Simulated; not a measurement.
# Ag4Sc4O8, PBE: a self-consistent calculation at fixed positions

Program: an electronic-structure code (development build), plane waves with its own PAW datasets. The cell is strained, with displaced atoms. It was generated, and needn't be a real material.

## Input

Lengths are in Å, energies in eV and positions fractional. Keys for the starting density, mixing and convergence are left out.

```yaml
crystal:
  lattice:
    - [4.983674, 2.869513, 0.005856]
    - [-1.655764, 2.860055, -0.004178]
    - [1.683175, 2.857398, 12.785448]
  atoms:
    - { symbol: Ag, position: [0.047409, 0.371331, 0.249376] }
    - { symbol: Ag, position: [0.539954, 0.887621, 0.250696] }
    - { symbol: Ag, position: [0.451458, 0.121288, 0.751369] }
    - { symbol: Ag, position: [0.959315, 0.624382, 0.752076] }
    - { symbol: Sc, position: [0.995249, 0.996518, 0.001779] }
    - { symbol: Sc, position: [0.501007, 0.49695, 0.000627] }
    - { symbol: Sc, position: [0.251852, 0.254413, 0.502383] }
    - { symbol: Sc, position: [0.748067, 0.742665, 0.500568] }
    - { symbol: O, position: [0.117843, 0.454101, 0.082101] }
    - { symbol: O, position: [0.624536, 0.967219, 0.083331] }
    - { symbol: O, position: [0.033708, 0.705914, 0.582326] }
    - { symbol: O, position: [0.536071, 0.22032, 0.582158] }
    - { symbol: O, position: [0.456838, 0.801885, 0.417678] }
    - { symbol: O, position: [0.956344, 0.296273, 0.419289] }
    - { symbol: O, position: [0.371464, 0.045979, 0.921939] }
    - { symbol: O, position: [0.8785, 0.538721, 0.914824] }
kpoints:
  mp_grid: { grid: [3, 6, 2], shift: [0.0, 0.0, 0.5] }
magnetization:
  spin_polarized: false
scf:
  occupations: { method: fermi_dirac }
  lower_state_search: "off"
hamiltonian:
  pseudopotentials: { kind: paw }
  xc: pbe
basis:
  ecutwfc: 420
```

## Result

- Free energy: -43461.0624 eV per cell, -2716.3164 eV per atom (its zero depends on the PAW datasets)
- Energy extrapolated to zero smearing: -43461.0624 eV per cell
- Valence electrons: 168
- k-points at the start of the run: 18
- Spin: not polarised

Electrons near each atom are the smooth valence density's integral over a sphere (radii in Å: Ag 1.40, Sc 1.40, O 0.95). The spheres may overlap, only waves up to 11 Å⁻¹ are summed, and the values aren't ionic charges.

| Atom | Electrons |
|---|---|
| Ag 1 | 17.96 |
| Ag 2 | 17.97 |
| Ag 3 | 17.94 |
| Ag 4 | 18.00 |
| Sc 5 | 9.78 |
| Sc 6 | 9.75 |
| Sc 7 | 9.76 |
| Sc 8 | 9.78 |
| O 9 | 5.67 |
| O 10 | 5.67 |
| O 11 | 5.66 |
| O 12 | 5.67 |
| O 13 | 5.66 |
| O 14 | 5.66 |
| O 15 | 5.66 |
| O 16 | 5.67 |

Long-wave Fourier components of the smooth valence density, as the integral over the cell of the density times exp(-iG·r), in electrons:

| h k l | d, Å | Re | Im |
|---|---|---|---|
| 0 0 1 | 12.785 | 0.36 | 0.01 |
| 0 0 2 | 6.392 | -7.67 | 0.00 |
| 1 0 1 | 5.613 | 0.74 | 0.71 |
| 1 0 0 | 5.608 | 0.18 | -1.13 |
| 1 0 2 | 4.772 | -0.26 | 1.41 |
| 1 0 -1 | 4.763 | 0.43 | -0.52 |
| 0 0 3 | 4.261 | -1.08 | 0.07 |
| 1 0 3 | 3.825 | -0.42 | -0.79 |
| 1 0 -2 | 3.818 | -0.12 | 1.46 |
| 0 1 0 | 3.279 | 0.41 | -1.56 |
| 0 1 1 | 3.276 | -0.42 | -1.80 |
| 0 0 4 | 3.196 | 61.7 | -1.88 |
| 1 0 4 | 3.086 | -0.22 | -1.79 |
| 0 1 -1 | 3.084 | 1.83 | 0.94 |

This state isn't known to be the ground state.
